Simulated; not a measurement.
# BiNa3, a composed functional: a self-consistent calculation at fixed positions

Program: an electronic-structure code (development build), plane waves with its own PAW datasets. The cell is a known structure type with other elements put in, then strained and with its atoms displaced. It was generated, and needn't be a real material.

## Input

Lengths are in Å, energies in eV and positions fractional. Keys for the starting density, mixing and convergence are left out.

```yaml
crystal:
  lattice:
    - [-0.075707, 3.224142, 3.252603]
    - [3.225346, -0.052035, 3.228931]
    - [3.201895, 3.177019, -0.028584]
  atoms:
    - { symbol: Bi, position: [0.008394, 0.020295, 0.994827] }
    - { symbol: Na, position: [0.514726, 0.505441, 0.497195] }
    - { symbol: Na, position: [0.259548, 0.262658, 0.238447] }
    - { symbol: Na, position: [0.751742, 0.76794, 0.732253] }
kpoints:
  mp_grid: { grid: [3, 3, 3], shift: [0, 0, 0] }
magnetization:
  spin_polarized: false
scf:
  occupations: { method: gaussian, width: 0.0631 }
hamiltonian:
  pseudopotentials: { kind: paw }
  xc: { preset: r2scan0, exx: 0.092 }
basis:
  ecutwfc: 500
```

## Result

The hybrid ran on the mesh above. Its free energy and density were then corrected to a 5×5×5 mesh, by adding the change that an r2SCAN run showed between the two meshes.

- Free energy: -16875.3324 eV per cell, -4218.8331 eV per atom (its zero depends on the PAW datasets)
- Valence electrons: 42
- k-points at the start of the run: 14
- Spin: not polarised

Electrons near each atom are the smooth valence density's integral over a sphere (radii in Å: Bi 1.40, Na 1.40). The spheres may overlap, only waves up to 11 Å⁻¹ are summed, and the values aren't ionic charges.

| Atom | Electrons |
|---|---|
| Bi 1 | 13.34 |
| Na 2 | 8.45 |
| Na 3 | 8.69 |
| Na 4 | 8.68 |

Long-wave Fourier components of the smooth valence density, as its integral over the cell times exp(-iG·r), in electrons:

| h k l | d, Å | Re | Im |
|---|---|---|---|
| 1 0 0 | 3.802 | 2.50 | 0.15 |
| 0 1 0 | 3.766 | 2.93 | -1.05 |
| 0 0 1 | 3.729 | 2.43 | 0.17 |
| 1 1 1 | 3.686 | 2.96 | -0.68 |
| 1 1 0 | 3.255 | 1.73 | -0.62 |
| 0 1 1 | 3.250 | 1.75 | -0.88 |
| 1 0 1 | 3.225 | 1.76 | -1.45 |
| 1 -1 0 | 2.325 | 23.1 | 0.78 |
| 1 0 -1 | 2.318 | 22.9 | -2.60 |
| 0 1 -1 | 2.293 | 22.6 | -3.34 |
| 2 1 1 | 2.289 | 22.6 | -3.12 |
| 1 2 1 | 2.281 | 22.4 | -3.86 |
| 1 1 2 | 2.255 | 22.5 | -0.53 |
| 1 -1 -1 | 1.984 | -0.92 | 0.57 |

This state isn't known to be the ground state.
